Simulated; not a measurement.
# FeN, PBE: a self-consistent calculation at fixed positions

Program: an electronic-structure code (development build), plane waves with its own PAW datasets. The cell is a known structure type with other elements put in, at an estimated volume. It was generated, and needn't be a real material.

## Input

Lengths are in Å, energies in eV and positions fractional. Keys for the starting density, mixing and convergence are left out.

```yaml
crystal:
  lattice:
    - [0.0, 2.2123261, 2.2123261]
    - [2.2123261, 0.0, 2.2123261]
    - [2.2123261, 2.2123261, 0.0]
  atoms:
    - { symbol: Fe, position: [0.0, 0.0, 0.0], spin: 4.59 }
    - { symbol: "N", position: [0.25, 0.25, 0.25] }
kpoints:
  mp_grid: { grid: [7, 7, 7], shift: [0.0, 0.0, 0.0] }
magnetization:
  spin_polarized: true
scf:
  occupations: { method: fermi_dirac, width: 0.0136 }
  lower_state_search: "off"
hamiltonian:
  pseudopotentials: { kind: paw }
  xc: pbe
basis:
  ecutwfc: 420
```

## Result

- Free energy: -4864.4846 eV per cell, -2432.2423 eV per atom (its zero depends on the PAW datasets)
- Valence electrons: 21
- Spin: collinear
- Total spin moment of the cell: about 0.0 μB

Electrons near each atom are the smooth valence density's integral over a sphere (radii in Å: Fe 1.40, N 1.02). The spheres may overlap, only waves up to 11 Å⁻¹ are summed, and the values aren't ionic charges. The spin moments are the program's own, from other spheres that don't overlap.

| Atom | Electrons | Spin moment, μB |
|---|---|---|
| Fe 1 | 16.46 | -0.04 |
| N 2 | 4.91 | 0.00 |

Long-wave Fourier components of the smooth valence density, as its integral over the cell times exp(-iG·r), in electrons:

| h k l | d, Å | Re | Im |
|---|---|---|---|
| 0 0 1 | 2.555 | 10.3 | -2.90 |
| 0 1 0 | 2.555 | 10.3 | -2.90 |
| 1 0 0 | 2.555 | 10.3 | -2.90 |
| 1 1 1 | 2.555 | 10.3 | 2.90 |
| 0 1 1 | 2.212 | 6.85 | 0.00 |
| 1 0 1 | 2.212 | 6.85 | 0.00 |
| 1 1 0 | 2.212 | 6.85 | 0.00 |
| 0 1 -1 | 1.564 | 7.45 | 0.00 |
| 1 0 -1 | 1.564 | 7.45 | 0.00 |
| 1 1 2 | 1.564 | 7.45 | 0.00 |
| 1 2 1 | 1.564 | 7.45 | 0.00 |
| 1 -1 0 | 1.564 | 7.45 | 0.00 |
| 2 1 1 | 1.564 | 7.45 | 0.00 |
| 0 1 2 | 1.334 | 4.89 | 0.65 |

This state isn't known to be the ground state.
